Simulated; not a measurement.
# Br3CsGe, a composed functional: a self-consistent calculation at fixed positions

Program: an electronic-structure code (development build), plane waves with its own PAW datasets. The cell is a known structure type with other elements put in, at an estimated volume. It was generated, and needn't be a real material.

## Input

Lengths are in Å, energies in eV and positions fractional. Keys for the starting density, mixing and convergence are left out.

```yaml
crystal:
  lattice:
    - [3.951042, 2.281131, 3.343604]
    - [-3.951042, 2.281131, 3.343604]
    - [0.0, -4.562272, 3.343604]
  atoms:
    - { symbol: Br, position: [0.50693, 0.99874, 0.50693] }
    - { symbol: Br, position: [0.50693, 0.50693, 0.99874] }
    - { symbol: Br, position: [0.99874, 0.50693, 0.50693] }
    - { symbol: Cs, position: [0.01, 0.01, 0.01] }
    - { symbol: Ge, position: [0.53943, 0.53943, 0.53943] }
kpoints:
  mp_grid: { grid: [3, 3, 3], shift: [0.0, 0.0, 0.0] }
magnetization:
  spin_polarized: false
scf:
  occupations: { method: fermi_dirac }
  lower_state_search: "off"
hamiltonian:
  pseudopotentials: { kind: paw }
  xc: { exchange: { pbe: 0.59, b88: 0.41 }, correlation: pbe }
basis:
  ecutwfc: 420
```

## Result

- Free energy: -18349.1459 eV per cell, -3669.8292 eV per atom (its zero depends on the PAW datasets)
- Energy extrapolated to zero smearing: -18349.1459 eV per cell
- Valence electrons: 44
- k-points at the start of the run: 6
- Spin: not polarised

Electrons near each atom are the smooth valence density's integral over a sphere (radii in Å: Br 1.40, Cs 1.40, Ge 1.40). The spheres may overlap, only waves up to 11 Å⁻¹ are summed, and the values aren't ionic charges.

| Atom | Electrons |
|---|---|
| Br 1 | 6.08 |
| Br 2 | 6.08 |
| Br 3 | 6.08 |
| Cs 4 | 6.67 |
| Ge 5 | 12.49 |

Long-wave Fourier components of the smooth valence density, as its integral over the cell times exp(-iG·r), in electrons:

| h k l | d, Å | Re | Im |
|---|---|---|---|
| 0 0 1 | 5.653 | -11.0 | 3.10 |
| 0 1 0 | 5.653 | -11.0 | 3.10 |
| 1 0 0 | 5.653 | -11.0 | 3.10 |
| 0 1 1 | 4.045 | 9.94 | -5.86 |
| 1 1 0 | 4.045 | 9.94 | -5.86 |
| 1 0 1 | 4.045 | 9.94 | -5.86 |
| 0 1 -1 | 3.951 | 11.2 | 0.00 |
| 1 0 -1 | 3.951 | 11.2 | 0.00 |
| 1 -1 0 | 3.951 | 11.2 | 0.00 |
| 1 1 1 | 3.344 | 6.40 | 5.33 |
| 1 1 -1 | 3.239 | 3.60 | 1.96 |
| 1 -1 1 | 3.239 | 3.60 | 1.96 |
| 1 -1 -1 | 3.239 | 3.60 | -1.96 |
| 0 0 2 | 2.827 | 18.3 | -5.06 |

This state isn't known to be the ground state.
